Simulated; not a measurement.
# Bi2CO5, a composed functional: a self-consistent calculation at fixed positions

Program: an electronic-structure code (development build), plane waves with its own PAW datasets. The cell is disordered. It was generated, and needn't be a real material.

## Input

Lengths are in Å, energies in eV and positions fractional. Keys for the starting density, mixing and convergence are left out.

```yaml
crystal:
  lattice:
    - [4.332963, -1.448663, 0.688367]
    - [-0.228101, 5.036503, -0.168623]
    - [1.129125, -1.209386, 5.655228]
  atoms:
    - { symbol: Bi, position: [0.922373, 0.855749, 0.361471] }
    - { symbol: Bi, position: [0.549899, 0.726884, 0.922677] }
    - { symbol: C, position: [0.28146, 0.353251, 0.585889] }
    - { symbol: O, position: [0.79503, 0.277847, 0.828623] }
    - { symbol: O, position: [0.575342, 0.13009, 0.300295] }
    - { symbol: O, position: [0.307982, 0.162914, 0.874849] }
    - { symbol: O, position: [0.101399, 0.36935, 0.233076] }
    - { symbol: O, position: [0.174696, 0.771635, 0.681695] }
kpoints:
  mp_grid: { grid: [5, 4, 4], shift: [0.5, 0.0, 0.0] }
magnetization:
  spin_polarized: false
scf:
  occupations: { method: gaussian, width: 0.1862 }
  lower_state_search: "off"
hamiltonian:
  pseudopotentials: { kind: paw }
  xc: { exchange: { slater: 0.83, rpbe: 0.17 }, correlation: lda }
basis:
  ecutwfc: 420
```

## Result

- Free energy: -27335.2932 eV per cell, -3416.9116 eV per atom (its zero depends on the PAW datasets)
- Energy extrapolated to zero smearing: -27335.2460 eV per cell
- Valence electrons: 64
- k-points at the start of the run: 42
- Spin: not polarised

Electrons near each atom are the smooth valence density's integral over a sphere (radii in Å: Bi 1.40, C 1.06, O 0.95). The spheres may overlap, only waves up to 11 Å⁻¹ are summed, and the values aren't ionic charges.

| Atom | Electrons |
|---|---|
| Bi 1 | 12.48 |
| Bi 2 | 12.51 |
| C 3 | 2.96 |
| O 4 | 5.28 |
| O 5 | 5.32 |
| O 6 | 5.22 |
| O 7 | 5.30 |
| O 8 | 5.32 |

Long-wave Fourier components of the smooth valence density, as the integral over the cell of the density times exp(-iG·r), in electrons:

| h k l | d, Å | Re | Im |
|---|---|---|---|
| 0 0 1 | 5.391 | 3.04 | 1.14 |
| 0 1 0 | 4.669 | 5.86 | 4.77 |
| 1 0 0 | 4.068 | 0.24 | 0.09 |
| 1 0 1 | 3.931 | -7.37 | -7.09 |
| 1 -1 1 | 3.793 | -0.52 | 4.51 |
| 0 1 -1 | 3.767 | -2.03 | 2.88 |
| 1 -1 0 | 3.651 | 3.76 | 2.84 |
| 0 1 1 | 3.332 | -5.52 | -5.17 |
| 1 0 -1 | 2.829 | -14.0 | 7.71 |
| 1 -1 2 | 2.744 | 10.3 | 9.83 |
| 1 1 0 | 2.696 | -2.64 | 3.33 |
| 0 0 2 | 2.696 | -8.46 | 16.6 |
| 1 0 2 | 2.694 | -17.3 | -2.76 |
| 1 -1 -1 | 2.588 | -1.57 | 9.20 |

This state isn't known to be the ground state.
